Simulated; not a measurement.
# Sr7F16, r2SCAN: a self-consistent calculation at fixed positions

Program: an electronic-structure code (development build), plane waves with its own PAW datasets. The cell is a crystal's, with a point defect. It was generated, and needn't be a real material.

## Input

Lengths are in Å, energies in eV and positions fractional. Keys for the starting density, mixing and convergence are left out.

```yaml
crystal:
  lattice:
    - [0.0, 5.8322059, 5.8322059]
    - [5.8322059, 0.0, 5.8322059]
    - [5.8322059, 5.8322059, 0.0]
  atoms:
    - { symbol: Sr, position: [0.0, 0.0, 0.5] }
    - { symbol: Sr, position: [0.0, 0.5, 0.0] }
    - { symbol: Sr, position: [0.0, 0.5, 0.5] }
    - { symbol: Sr, position: [0.5, 0.0, 0.0] }
    - { symbol: Sr, position: [0.5, 0.0, 0.5] }
    - { symbol: Sr, position: [0.5, 0.5, 0.0] }
    - { symbol: Sr, position: [0.5, 0.5, 0.5] }
    - { symbol: F, position: [0.130527052, 0.130527052, 0.130527052], spin: 0.125 }
    - { symbol: F, position: [0.130527052, 0.130527052, 0.608418845], spin: 0.125 }
    - { symbol: F, position: [0.130527052, 0.608418845, 0.130527052], spin: 0.125 }
    - { symbol: F, position: [0.125, 0.625, 0.625] }
    - { symbol: F, position: [0.608418845, 0.130527052, 0.130527052], spin: 0.125 }
    - { symbol: F, position: [0.625, 0.125, 0.625] }
    - { symbol: F, position: [0.625, 0.625, 0.125] }
    - { symbol: F, position: [0.625, 0.625, 0.625] }
    - { symbol: F, position: [0.375, 0.375, 0.375] }
    - { symbol: F, position: [0.375, 0.375, 0.875] }
    - { symbol: F, position: [0.375, 0.875, 0.375] }
    - { symbol: F, position: [0.391581155, 0.869472948, 0.869472948], spin: 0.125 }
    - { symbol: F, position: [0.875, 0.375, 0.375] }
    - { symbol: F, position: [0.869472948, 0.391581155, 0.869472948], spin: 0.125 }
    - { symbol: F, position: [0.869472948, 0.869472948, 0.391581155], spin: 0.125 }
    - { symbol: F, position: [0.869472948, 0.869472948, 0.869472948], spin: 0.125 }
kpoints:
  mp_grid: { grid: [3, 3, 3], shift: [0.0, 0.0, 0.0] }
magnetization:
  spin_polarized: true
scf:
  occupations: { method: fermi_dirac }
hamiltonian:
  pseudopotentials: { kind: paw }
  xc: r2scan
basis:
  ecutwfc: 500
total_charge: -1
```

## Result

- Free energy: -37880.7425 eV per cell, -1646.9888 eV per atom (its zero depends on the PAW datasets)
- Energy extrapolated to zero smearing: -37880.5892 eV per cell
- Valence electrons: 183
- k-points at the start of the run: 4
- Spin: collinear
- Total spin moment of the cell: about 0.9 μB

Electrons near each atom are the smooth valence density's integral over a sphere (radii in Å: Sr 1.40, F 0.96). The spheres may overlap, only waves up to 11 Å⁻¹ are summed, and the values aren't ionic charges. The spin moments are the program's own, from other spheres that don't overlap.

| Atom | Electrons | Spin moment, μB |
|---|---|---|
| Sr 1 | 8.05 | 0.00 |
| Sr 2 | 8.05 | 0.00 |
| Sr 3 | 8.05 | 0.00 |
| Sr 4 | 8.05 | 0.00 |
| Sr 5 | 8.05 | 0.00 |
| Sr 6 | 8.05 | 0.00 |
| Sr 7 | 8.04 | 0.00 |
| F 8 | 6.70 | 0.10 |
| F 9 | 6.70 | 0.10 |
| F 10 | 6.70 | 0.10 |
| F 11 | 6.75 | 0.01 |
| F 12 | 6.70 | 0.10 |
| F 13 | 6.75 | 0.01 |
| F 14 | 6.75 | 0.01 |
| F 15 | 6.75 | 0.01 |
| F 16 | 6.75 | 0.01 |
| F 17 | 6.75 | 0.01 |
| F 18 | 6.75 | 0.01 |
| F 19 | 6.70 | 0.10 |
| F 20 | 6.75 | 0.01 |
| F 21 | 6.70 | 0.10 |
| F 22 | 6.70 | 0.10 |
| F 23 | 6.70 | 0.10 |

Long-wave Fourier components of the smooth valence density, as its integral over the cell times exp(-iG·r), in electrons:

| h k l | d, Å | Re | Im |
|---|---|---|---|
| 0 0 1 | 6.734 | -9.93 | 0.00 |
| 0 1 0 | 6.734 | -9.93 | 0.00 |
| 1 0 0 | 6.734 | -9.93 | 0.00 |
| 1 1 1 | 6.734 | -9.93 | 0.00 |
| 0 1 1 | 5.832 | -11.3 | 0.00 |
| 1 0 1 | 5.832 | -11.3 | 0.00 |
| 1 1 0 | 5.832 | -11.3 | 0.00 |
| 0 1 -1 | 4.124 | -5.95 | 0.00 |
| 1 0 -1 | 4.124 | -5.95 | 0.00 |
| 1 1 2 | 4.124 | -5.95 | 0.00 |
| 1 2 1 | 4.124 | -5.95 | 0.00 |
| 1 -1 0 | 4.124 | -5.95 | 0.00 |
| 2 1 1 | 4.124 | -5.95 | 0.00 |
| 0 1 2 | 3.517 | -5.80 | 0.00 |

This state isn't known to be the ground state.
